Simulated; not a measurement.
# Mn2O4, PBE +U: a self-consistent calculation at fixed positions

Program: an electronic-structure code (development build), plane waves with its own PAW datasets. The cell is a known structure type with other elements put in, at an estimated volume. It was generated, and needn't be a real material.

## Input

Lengths are in Å, energies in eV and positions fractional. Keys for the starting density, mixing and convergence are left out.

```yaml
crystal:
  lattice:
    - [4.41243203, 0.0, 0.0]
    - [0.0, 4.41243203, 0.0]
    - [0.0, 0.0, 2.90051959]
  atoms:
    - { symbol: Mn, position: [0.0, 0.0, 0.0], spin: -4.0 }
    - { symbol: Mn, position: [0.5, 0.5, 0.5], spin: -4.0 }
    - { symbol: O, position: [0.304, 0.304, 0.0] }
    - { symbol: O, position: [0.696, 0.696, 0.0] }
    - { symbol: O, position: [0.804, 0.196, 0.5] }
    - { symbol: O, position: [0.196, 0.804, 0.5] }
kpoints:
  mp_grid: { grid: [4, 4, 6], shift: [0.0, 0.0, 0.5] }
magnetization:
  spin_polarized: true
scf:
  occupations: { method: fermi_dirac, width: 0.0408 }
  lower_state_search: "off"
hamiltonian:
  pseudopotentials: { kind: paw }
  xc: pbe
  hubbard:
    projectors: all-electron-ortho-atomic
    sites: [{ species: Mn, l: d, u_eff: 5.21 }]
basis:
  ecutwfc: 420
```

## Result

- Free energy: -10060.6178 eV per cell, -1676.7696 eV per atom (its zero depends on the PAW datasets)
- Valence electrons: 54
- Spin: collinear
- Total spin moment of the cell: about -6.0 μB

Electrons near each atom are the smooth valence density's integral over a sphere (radii in Å: Mn 1.40, O 0.95). The spheres may overlap, only waves up to 11 Å⁻¹ are summed, and the values aren't ionic charges. The spin moments are the program's own, from other spheres that don't overlap.

| Atom | Electrons | Spin moment, μB |
|---|---|---|
| Mn 1 | 15.73 | -2.84 |
| Mn 2 | 15.73 | -2.84 |
| O 3 | 5.75 | 0.13 |
| O 4 | 5.75 | 0.13 |
| O 5 | 5.75 | 0.13 |
| O 6 | 5.75 | 0.13 |

Long-wave Fourier components of the smooth valence density, as its integral over the cell times exp(-iG·r), in electrons:

| h k l | d, Å | Re | Im |
|---|---|---|---|
| 1 1 0 | 3.120 | 22.6 | 0.00 |
| 1 -1 0 | 3.120 | 22.6 | 0.00 |
| 0 1 1 | 2.424 | 12.5 | 0.00 |
| 0 1 -1 | 2.424 | 12.5 | 0.00 |
| 1 0 1 | 2.424 | 12.5 | 0.00 |
| 1 0 -1 | 2.424 | 12.5 | 0.00 |
| 0 2 0 | 2.206 | 5.75 | 0.00 |
| 2 0 0 | 2.206 | 5.75 | 0.00 |
| 1 1 1 | 2.124 | -11.7 | 0.00 |
| 1 1 -1 | 2.124 | -11.7 | 0.00 |
| 1 -1 1 | 2.124 | 11.7 | 0.00 |
| 1 -1 -1 | 2.124 | 11.7 | 0.00 |
| 1 2 0 | 1.973 | 7.07 | 0.00 |
| 1 -2 0 | 1.973 | -7.07 | 0.00 |

This state isn't known to be the ground state.
